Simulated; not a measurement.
# Au2Cl6Cs2, PBEsol: a self-consistent calculation at fixed positions

Program: an electronic-structure code (development build), plane waves with its own PAW datasets. The cell is a known structure type with other elements put in, then strained and with its atoms displaced. It was generated, and needn't be a real material.

## Input

Lengths are in Å, energies in eV and positions fractional. Keys for the starting density, mixing and convergence are left out.

```yaml
crystal:
  lattice:
    - [0.044659, 7.623503, 0.004138]
    - [7.519516, 0.044659, -0.054583]
    - [3.82186, 3.831065, -5.592478]
  atoms:
    - { symbol: Au, position: [0.988216, 0.977005, 0.02522] }
    - { symbol: Au, position: [0.469276, 0.504229, 0.00658] }
    - { symbol: Cl, position: [0.214923, 0.249893, 0.987376] }
    - { symbol: Cl, position: [0.265267, 0.81147, 0.940868] }
    - { symbol: Cl, position: [0.800259, 0.824491, 0.968815] }
    - { symbol: Cl, position: [0.728086, 0.170845, 0.046385] }
    - { symbol: Cl, position: [0.722235, 0.710368, 0.560532] }
    - { symbol: Cl, position: [0.298034, 0.257443, 0.43476] }
    - { symbol: Cs, position: [0.738399, 0.268275, 0.508948] }
    - { symbol: Cs, position: [0.218705, 0.703341, 0.528998] }
kpoints:
  mp_grid: { grid: [3, 3, 3], shift: [0.5, 0.5, 0.0] }
magnetization:
  spin_polarized: false
scf:
  occupations: { method: fermi_dirac }
  lower_state_search: "off"
hamiltonian:
  pseudopotentials: { kind: paw }
  xc: pbesol
basis:
  ecutwfc: 420
```

## Result

- Free energy: -43560.0822 eV per cell, -4356.0082 eV per atom (its zero depends on the PAW datasets)
- Energy extrapolated to zero smearing: -43560.0787 eV per cell
- Valence electrons: 98
- k-points at the start of the run: 14
- Spin: not polarised

Electrons near each atom are the smooth valence density's integral over a sphere (radii in Å: Au 1.40, Cl 1.28, Cs 1.40). The spheres may overlap, only waves up to 11 Å⁻¹ are summed, and the values aren't ionic charges.

| Atom | Electrons |
|---|---|
| Au 1 | 17.91 |
| Au 2 | 17.65 |
| Cl 3 | 6.15 |
| Cl 4 | 6.16 |
| Cl 5 | 6.31 |
| Cl 6 | 6.13 |
| Cl 7 | 6.15 |
| Cl 8 | 6.16 |
| Cs 9 | 6.67 |
| Cs 10 | 6.67 |

Long-wave Fourier components of the smooth valence density, as the integral over the cell of the density times exp(-iG·r), in electrons:

| h k l | d, Å | Re | Im |
|---|---|---|---|
| 1 0 0 | 6.293 | -0.08 | -1.88 |
| 1 0 1 | 6.286 | 3.25 | -3.44 |
| 0 1 1 | 6.273 | 2.29 | 0.39 |
| 0 1 0 | 6.190 | 3.13 | 1.99 |
| 0 0 1 | 5.567 | 31.4 | 0.12 |
| 1 1 1 | 5.385 | 32.3 | 5.06 |
| 1 -1 0 | 5.322 | 31.1 | 2.42 |
| 1 1 2 | 3.889 | 28.5 | 0.57 |
| 1 -1 -1 | 3.868 | 27.9 | 8.89 |
| 1 1 0 | 3.852 | 27.0 | 9.72 |
| 1 -1 1 | 3.826 | 28.4 | 2.87 |
| 2 0 1 | 3.812 | 27.3 | 3.74 |
| 0 2 1 | 3.759 | 28.6 | 4.41 |
| 0 1 2 | 3.347 | 3.27 | -0.18 |

This state isn't known to be the ground state.
